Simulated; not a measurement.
# Ba2ZnN2, PBE0: a self-consistent calculation at fixed positions

Program: an electronic-structure code (development build), plane waves with its own PAW datasets. The cell is strained, with displaced atoms. It was generated, and needn't be a real material.

## Input

Lengths are in Å, energies in eV and positions fractional. Keys for the starting density, mixing and convergence are left out.

```yaml
crystal:
  lattice:
    - [-0.035377, 4.264871, -0.046848]
    - [4.117693, -0.035377, -0.009203]
    - [2.055627, 2.188399, -6.597497]
  atoms:
    - { symbol: Ba, position: [0.355889, 0.323616, 0.307281] }
    - { symbol: Ba, position: [0.66028, 0.64741, 0.683814] }
    - { symbol: Zn, position: [0.018177, 0.97381, 0.004444] }
    - { symbol: "N", position: [0.160026, 0.155269, 0.695644] }
    - { symbol: "N", position: [0.850947, 0.848485, 0.274273] }
kpoints:
  mp_grid: { grid: [3, 3, 2], shift: [0, 0, 0] }
magnetization:
  spin_polarized: false
scf:
  occupations: { method: cold, width: 0.0442 }
hamiltonian:
  pseudopotentials: { kind: paw }
  xc: pbe0
basis:
  ecutwfc: 420
```

## Result

The hybrid ran on the mesh above. Its free energy and density were then corrected to a 5×5×3 mesh, by adding the change that a PBE run showed between the two meshes.

- Free energy: -15995.1885 eV per cell, -3199.0377 eV per atom (its zero depends on the PAW datasets)
- Valence electrons: 42
- k-points at the start of the run: 10
- Spin: not polarised

Electrons near each atom are the smooth valence density's integral over a sphere (radii in Å: Ba 1.40, Zn 1.40, N 1.02). The spheres may overlap, only waves up to 11 Å⁻¹ are summed, and the values aren't ionic charges.

| Atom | Electrons |
|---|---|
| Ba 1 | 7.40 |
| Ba 2 | 7.38 |
| Zn 3 | 11.82 |
| N 4 | 4.66 |
| N 5 | 4.78 |

Long-wave Fourier components of the smooth valence density, as its integral over the cell times exp(-iG·r), in electrons:

| h k l | d, Å | Re | Im |
|---|---|---|---|
| 0 0 1 | 6.568 | 2.67 | -0.68 |
| 1 0 1 | 4.082 | 9.61 | -0.88 |
| 1 0 0 | 4.029 | 8.40 | -0.97 |
| 0 1 1 | 3.934 | 9.06 | 1.06 |
| 0 1 0 | 3.924 | 8.93 | 1.00 |
| 0 0 2 | 3.284 | -3.90 | -2.15 |
| 1 0 2 | 3.089 | 9.19 | -2.39 |
| 1 0 -1 | 3.021 | 8.58 | -0.40 |
| 0 1 2 | 3.007 | 8.82 | 0.78 |
| 0 1 -1 | 2.993 | 8.47 | 2.73 |
| 1 -1 0 | 2.987 | 21.8 | -3.43 |
| 1 1 1 | 2.937 | 21.7 | 0.96 |
| 1 -1 1 | 2.732 | 3.59 | -2.25 |
| 1 -1 -1 | 2.707 | 4.29 | -1.44 |

This state isn't known to be the ground state.
